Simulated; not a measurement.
# Ge2Al2Sr3, r2SCAN: a self-consistent calculation at fixed positions

Program: an electronic-structure code (development build), plane waves with its own PAW datasets. The cell is a known structure type with other elements put in, at an estimated volume. It was generated, and needn't be a real material.

## Input

Lengths are in Å, energies in eV and positions fractional. Keys for the starting density, mixing and convergence are left out.

```yaml
crystal:
  lattice:
    - [0.0, 0.0, 4.853629]
    - [4.383385, 0.0, 0.0]
    - [2.191692, 9.716584, -2.426814]
  atoms:
    - { symbol: Ge, position: [0.3584, 0.6416, 0.7168] }
    - { symbol: Ge, position: [0.6416, 0.3584, 0.2832] }
    - { symbol: Al, position: [0.4351, 0.0649, 0.8702] }
    - { symbol: Al, position: [0.5649, 0.9351, 0.1298] }
    - { symbol: Sr, position: [0.0, 0.5, 0.0] }
    - { symbol: Sr, position: [0.1832, 0.8168, 0.3664] }
    - { symbol: Sr, position: [0.8168, 0.1832, 0.6336] }
kpoints:
  mp_grid: { grid: [4, 4, 2], shift: [0.5, 0.0, 0.0] }
magnetization:
  spin_polarized: false
scf:
  occupations: { method: gaussian, width: 0.256 }
  lower_state_search: "off"
hamiltonian:
  pseudopotentials: { kind: paw }
  xc: r2scan
basis:
  ecutwfc: 500
```

## Result

- Free energy: -20356.0691 eV per cell, -2908.0099 eV per atom (its zero depends on the PAW datasets)
- Energy extrapolated to zero smearing: -20356.0345 eV per cell
- Valence electrons: 64
- k-points at the start of the run: 16
- Spin: not polarised

Electrons near each atom are the smooth valence density's integral over a sphere (radii in Å: Ge 1.40, Al 1.40, Sr 1.40). The spheres may overlap, only waves up to 11 Å⁻¹ are summed, and the values aren't ionic charges.

| Atom | Electrons |
|---|---|
| Ge 1 | 12.92 |
| Ge 2 | 12.92 |
| Al 3 | 2.05 |
| Al 4 | 2.05 |
| Sr 5 | 8.00 |
| Sr 6 | 8.02 |
| Sr 7 | 8.02 |

Long-wave Fourier components of the smooth valence density, as its integral over the cell times exp(-iG·r), in electrons:

| h k l | d, Å | Re | Im |
|---|---|---|---|
| 0 0 1 | 9.717 | -4.99 | 0.00 |
| 0 0 2 | 4.858 | -16.8 | 0.00 |
| 1 0 0 | 4.709 | -5.38 | 0.00 |
| 1 0 -1 | 4.709 | -5.38 | 0.00 |
| 0 1 1 | 4.276 | -13.2 | 0.00 |
| 0 1 0 | 4.276 | -13.2 | 0.00 |
| 1 0 1 | 3.884 | 13.6 | 0.00 |
| 1 0 -2 | 3.884 | 13.6 | 0.00 |
| 0 1 2 | 3.630 | 3.79 | 0.00 |
| 0 1 -1 | 3.630 | 3.79 | 0.00 |
| 1 -1 -1 | 3.253 | 24.1 | 0.00 |
| 1 1 0 | 3.253 | 24.1 | 0.00 |
| 0 0 3 | 3.239 | 24.3 | 0.00 |
| 1 -1 0 | 3.085 | -16.1 | 0.00 |

This state isn't known to be the ground state.
